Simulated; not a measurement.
# Al2Ba2Ge2, PBE: a self-consistent calculation at fixed positions

Program: an electronic-structure code (development build), plane waves with its own PAW datasets. The cell is a known structure type with other elements put in, at an estimated volume. It was generated, and needn't be a real material.

## Input

Lengths are in Å, energies in eV and positions fractional. Keys for the starting density, mixing and convergence are left out.

```yaml
crystal:
  lattice:
    - [4.587132, 0.0, 0.0]
    - [0.0, 4.587132, 0.0]
    - [0.0, 0.0, 8.021291]
  atoms:
    - { symbol: Al, position: [0.0, 0.0, 0.0] }
    - { symbol: Al, position: [0.5, 0.5, 0.0] }
    - { symbol: Ba, position: [0.0, 0.5, 0.168] }
    - { symbol: Ba, position: [0.5, 0.0, 0.832] }
    - { symbol: Ge, position: [0.0, 0.5, 0.688] }
    - { symbol: Ge, position: [0.5, 0.0, 0.312] }
kpoints:
  mp_grid: { grid: [4, 4, 3], shift: [0.0, 0.0, 0.0] }
magnetization:
  spin_polarized: false
scf:
  occupations: { method: fermi_dirac }
  lower_state_search: "off"
hamiltonian:
  pseudopotentials: { kind: paw }
  xc: pbe
basis:
  ecutwfc: 420
```

## Result

- Free energy: -21557.3745 eV per cell, -3592.8957 eV per atom (its zero depends on the PAW datasets)
- Energy extrapolated to zero smearing: -21557.2955 eV per cell
- Valence electrons: 54
- k-points at the start of the run: 12
- Spin: not polarised

Electrons near each atom are the smooth valence density's integral over a sphere (radii in Å: Al 1.40, Ba 1.40, Ge 1.40). The spheres may overlap, only waves up to 11 Å⁻¹ are summed, and the values aren't ionic charges.

| Atom | Electrons |
|---|---|
| Al 1 | 2.32 |
| Al 2 | 2.32 |
| Ba 3 | 7.73 |
| Ba 4 | 7.73 |
| Ge 5 | 12.46 |
| Ge 6 | 12.46 |

Long-wave Fourier components of the smooth valence density, as the integral over the cell of the density times exp(-iG·r), in electrons:

| h k l | d, Å | Re | Im |
|---|---|---|---|
| 0 0 1 | 8.021 | 3.26 | 0.00 |
| 0 0 2 | 4.011 | -18.8 | 0.00 |
| 0 1 1 | 3.982 | 0.00 | -11.4 |
| 0 1 -1 | 3.982 | 0.00 | 11.4 |
| 1 0 1 | 3.982 | 0.00 | 11.4 |
| 1 0 -1 | 3.982 | 0.00 | -11.4 |
| 1 1 0 | 3.244 | -26.4 | 0.00 |
| 1 -1 0 | 3.244 | -26.4 | 0.00 |
| 0 1 2 | 3.019 | 0.00 | 19.4 |
| 0 1 -2 | 3.019 | 0.00 | -19.4 |
| 1 0 2 | 3.019 | 0.00 | -19.4 |
| 1 0 -2 | 3.019 | 0.00 | 19.4 |
| 1 1 1 | 3.007 | 4.84 | 0.00 |
| 1 1 -1 | 3.007 | 4.84 | 0.00 |

This state isn't known to be the ground state.
